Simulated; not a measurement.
# PrC6, PBE: a self-consistent calculation at fixed positions

Program: an electronic-structure code (development build), plane waves with its own PAW datasets. The cell is a known structure type with other elements put in, then strained and with its atoms displaced. It was generated, and needn't be a real material.

## Input

Lengths are in Å, energies in eV and positions fractional. Keys for the starting density, mixing and convergence are left out.

```yaml
crystal:
  lattice:
    - [4.123543, -0.055544, -0.060613]
    - [-0.055544, 4.298076, 0.0981]
    - [-0.060613, 0.0981, 4.46702]
  atoms:
    - { symbol: Pr, position: [0.994769, 0.989557, 0.999725] }
    - { symbol: C, position: [0.488696, 0.483532, 0.202874] }
    - { symbol: C, position: [0.498355, 0.489943, 0.807506] }
    - { symbol: C, position: [0.204607, 0.507662, 0.475364] }
    - { symbol: C, position: [0.810623, 0.513041, 0.507627] }
    - { symbol: C, position: [0.503153, 0.190805, 0.502139] }
    - { symbol: C, position: [0.49345, 0.794171, 0.514486] }
kpoints:
  mp_grid: { grid: [5, 4, 4], shift: [0.0, 0.0, 0.0] }
magnetization:
  spin_polarized: false
scf:
  occupations: { method: fermi_dirac }
  lower_state_search: "off"
hamiltonian:
  pseudopotentials: { kind: paw }
  xc: pbe
basis:
  ecutwfc: 420
```

## Result

- Free energy: -8423.1207 eV per cell, -1203.3030 eV per atom (its zero depends on the PAW datasets)
- Energy extrapolated to zero smearing: -8422.8521 eV per cell
- Valence electrons: 37
- k-points at the start of the run: 42
- Spin: not polarised

Electrons near each atom are the smooth valence density's integral over a sphere (radii in Å: Pr 1.40, C 1.06). The spheres may overlap, only waves up to 11 Å⁻¹ are summed, and the values aren't ionic charges.

| Atom | Electrons |
|---|---|
| Pr 1 | 10.35 |
| C 2 | 3.78 |
| C 3 | 3.71 |
| C 4 | 3.95 |
| C 5 | 3.81 |
| C 6 | 3.76 |
| C 7 | 3.85 |

Long-wave Fourier components of the smooth valence density, as its integral over the cell times exp(-iG·r), in electrons:

| h k l | d, Å | Re | Im |
|---|---|---|---|
| 0 0 1 | 4.462 | -1.60 | -0.04 |
| 0 1 0 | 4.294 | -1.81 | 0.53 |
| 1 0 0 | 4.121 | -1.86 | -0.11 |
| 0 1 1 | 3.165 | 7.34 | 0.28 |
| 1 0 -1 | 3.070 | 7.86 | 0.47 |
| 0 1 -1 | 3.028 | 7.32 | -0.46 |
| 1 -1 0 | 3.012 | 7.13 | -0.36 |
| 1 0 1 | 2.987 | 6.46 | -0.02 |
| 1 1 0 | 2.936 | 6.88 | 1.18 |
| 1 -1 -1 | 2.558 | 7.82 | -0.17 |
| 1 1 1 | 2.465 | 8.09 | 0.44 |
| 1 1 -1 | 2.441 | 6.71 | 0.50 |
| 1 -1 1 | 2.439 | 7.69 | -0.22 |
| 0 0 2 | 2.231 | 6.67 | 0.17 |

This state isn't known to be the ground state.
